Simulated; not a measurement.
# Sr4Cu2O6, r2SCAN +U: a self-consistent calculation at fixed positions

Program: an electronic-structure code (development build), plane waves with its own PAW datasets. The cell matches entry 2002247 of the Crystallography Open Database, at 1.003 times its volume per atom.

## Input

Lengths are in Å, energies in eV and positions fractional. Keys for the starting density, mixing and convergence are left out.

```yaml
crystal:
  lattice:
    - [-6.34946094, 1.95768373, 1.74399995]
    - [6.34946094, -1.95768373, 1.74399995]
    - [12.69892189, 3.91536747, -3.4879999]
  symmetry: { detect: false, time_reversal: true }
  atoms:
    - { symbol: Sr, position: [0.5, 0.3524, 0.4262] }
    - { symbol: Sr, position: [0.5, 0.3524, 0.9262] }
    - { symbol: Sr, position: [0.5, 0.6476, 0.0738] }
    - { symbol: Sr, position: [0.5, 0.6476, 0.5738] }
    - { symbol: Cu, position: [0.5, 0.0, 0.25], spin: 1.0 }
    - { symbol: Cu, position: [0.5, 0.0, 0.75], spin: 1.0 }
    - { symbol: O, position: [0.5, 0.154, 0.327] }
    - { symbol: O, position: [0.5, 0.154, 0.827] }
    - { symbol: O, position: [0.5, 0.846, 0.173] }
    - { symbol: O, position: [0.5, 0.846, 0.673] }
    - { symbol: O, position: [0.0, 0.0, 0.0] }
    - { symbol: O, position: [0.0, 0.0, 0.5] }
kpoints:
  mp_grid: { grid: [7, 5, 3], shift: [0.0, 0.0, 0.0] }
magnetization:
  spin_polarized: true
scf:
  occupations: { method: gaussian, width: 0.2015 }
  lower_state_search: standard
hamiltonian:
  pseudopotentials: { kind: paw }
  xc: r2scan
  hubbard:
    projectors: all-electron-ortho-atomic
    sites: [{ species: Cu, l: d, u_eff: 1.86 }]
basis:
  ecutwfc: 500
```

## Result

- Free energy: -30905.9370 eV per cell, -2575.4948 eV per atom (its zero depends on the PAW datasets)
- Energy extrapolated to zero smearing: -30905.9370 eV per cell
- Valence electrons: 114
- k-points at the start of the run: 53
- Spin: collinear
- Total spin moment of the cell: about 0.0 μB

Electrons near each atom are the smooth valence density's integral over a sphere (radii in Å: Sr 1.40, Cu 1.40, O 0.95). The spheres may overlap, only waves up to 11 Å⁻¹ are summed, and the values aren't ionic charges. The spin moments are the program's own, from other spheres that don't overlap.

| Atom | Electrons | Spin moment, μB |
|---|---|---|
| Sr 1 | 8.13 | 0.00 |
| Sr 2 | 8.13 | 0.00 |
| Sr 3 | 8.13 | 0.00 |
| Sr 4 | 8.13 | 0.00 |
| Cu 5 | 19.07 | 0.51 |
| Cu 6 | 19.07 | -0.51 |
| O 7 | 5.67 | 0.07 |
| O 8 | 5.67 | -0.07 |
| O 9 | 5.67 | 0.07 |
| O 10 | 5.67 | -0.07 |
| O 11 | 5.71 | 0.00 |
| O 12 | 5.71 | 0.00 |

Long-wave Fourier components of the smooth valence density, as its integral over the cell times exp(-iG·r), in electrons:

| h k l | d, Å | Re | Im |
|---|---|---|---|
| 1 -1 -2 | 6.349 | 29.5 | 0.00 |
| 0 0 2 | 3.742 | -18.7 | 0.00 |
| 1 -1 0 | 3.742 | -18.7 | 0.00 |
| 0 1 0 | 3.363 | 38.5 | 0.00 |
| 1 0 -2 | 3.363 | 38.5 | 0.00 |
| 2 -2 -4 | 3.175 | 7.84 | 0.00 |
| 1 -1 -4 | 2.874 | -18.7 | 0.00 |
| 2 -2 -2 | 2.874 | -18.7 | 0.00 |
| 1 -2 -2 | 2.692 | 34.7 | 0.00 |
| 2 -1 -4 | 2.692 | 34.7 | 0.00 |
| 0 1 -2 | 2.604 | -50.8 | 0.00 |
| 1 0 0 | 2.604 | -50.8 | 0.00 |
| 0 1 2 | 2.410 | -8.87 | 0.00 |
| 1 0 -4 | 2.410 | -8.87 | 0.00 |

This state isn't known to be the ground state.
